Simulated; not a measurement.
# P3Sr, PBEsol: a self-consistent calculation at fixed positions

Program: an electronic-structure code (development build), plane waves with its own PAW datasets. The cell is a crystal's, with a point defect. It was generated, and needn't be a real material.

## Input

Lengths are in Å, energies in eV and positions fractional. Keys for the starting density, mixing and convergence are left out.

```yaml
crystal:
  lattice:
    - [-0.033469, 4.269198, 0.076884]
    - [4.385905, -0.033469, -0.067504]
    - [2.256231, 2.026733, -5.172459]
  atoms:
    - { symbol: P, position: [0.672821, 0.222741, 0.504657] }
    - { symbol: P, position: [0.227461, 0.750738, 0.500788] }
    - { symbol: P, position: [0.415962, 0.392803, 0.220021] }
    - { symbol: Sr, position: [0.004147, 0.001656, 0.97731] }
kpoints:
  mp_grid: { grid: [5, 5, 4], shift: [0.0, 0.5, 0.5] }
magnetization:
  spin_polarized: false
scf:
  occupations: { method: fermi_dirac }
  lower_state_search: "off"
hamiltonian:
  pseudopotentials: { kind: paw }
  xc: pbesol
basis:
  ecutwfc: 420
```

## Result

- Free energy: -5712.7373 eV per cell, -1428.1843 eV per atom (its zero depends on the PAW datasets)
- Energy extrapolated to zero smearing: -5712.6941 eV per cell
- Valence electrons: 25
- k-points at the start of the run: 50
- Spin: not polarised

Electrons near each atom are the smooth valence density's integral over a sphere (radii in Å: P 1.39, Sr 1.40). The spheres may overlap, only waves up to 11 Å⁻¹ are summed, and the values aren't ionic charges.

| Atom | Electrons |
|---|---|
| P 1 | 4.32 |
| P 2 | 4.13 |
| P 3 | 4.42 |
| Sr 4 | 8.00 |

Long-wave Fourier components of the smooth valence density, as its integral over the cell times exp(-iG·r), in electrons:

| h k l | d, Å | Re | Im |
|---|---|---|---|
| 0 0 1 | 5.173 | 0.70 | -2.32 |
| 0 1 1 | 4.081 | 3.53 | 2.58 |
| 1 0 0 | 3.994 | 2.71 | -1.80 |
| 0 1 0 | 3.993 | 4.37 | -1.69 |
| 1 0 1 | 3.896 | 4.95 | 2.90 |
| 1 -1 0 | 3.080 | 3.05 | -1.22 |
| 1 1 1 | 3.035 | 3.23 | -1.14 |
| 0 1 2 | 2.752 | 4.83 | 2.31 |
| 1 0 -1 | 2.729 | 4.93 | -1.77 |
| 1 -1 -1 | 2.703 | 6.88 | 1.17 |
| 0 1 -1 | 2.671 | 4.25 | -1.71 |
| 1 0 2 | 2.637 | 4.19 | 2.00 |
| 1 1 0 | 2.623 | 6.40 | 1.80 |
| 1 1 2 | 2.614 | 5.90 | 0.62 |

This state isn't known to be the ground state.
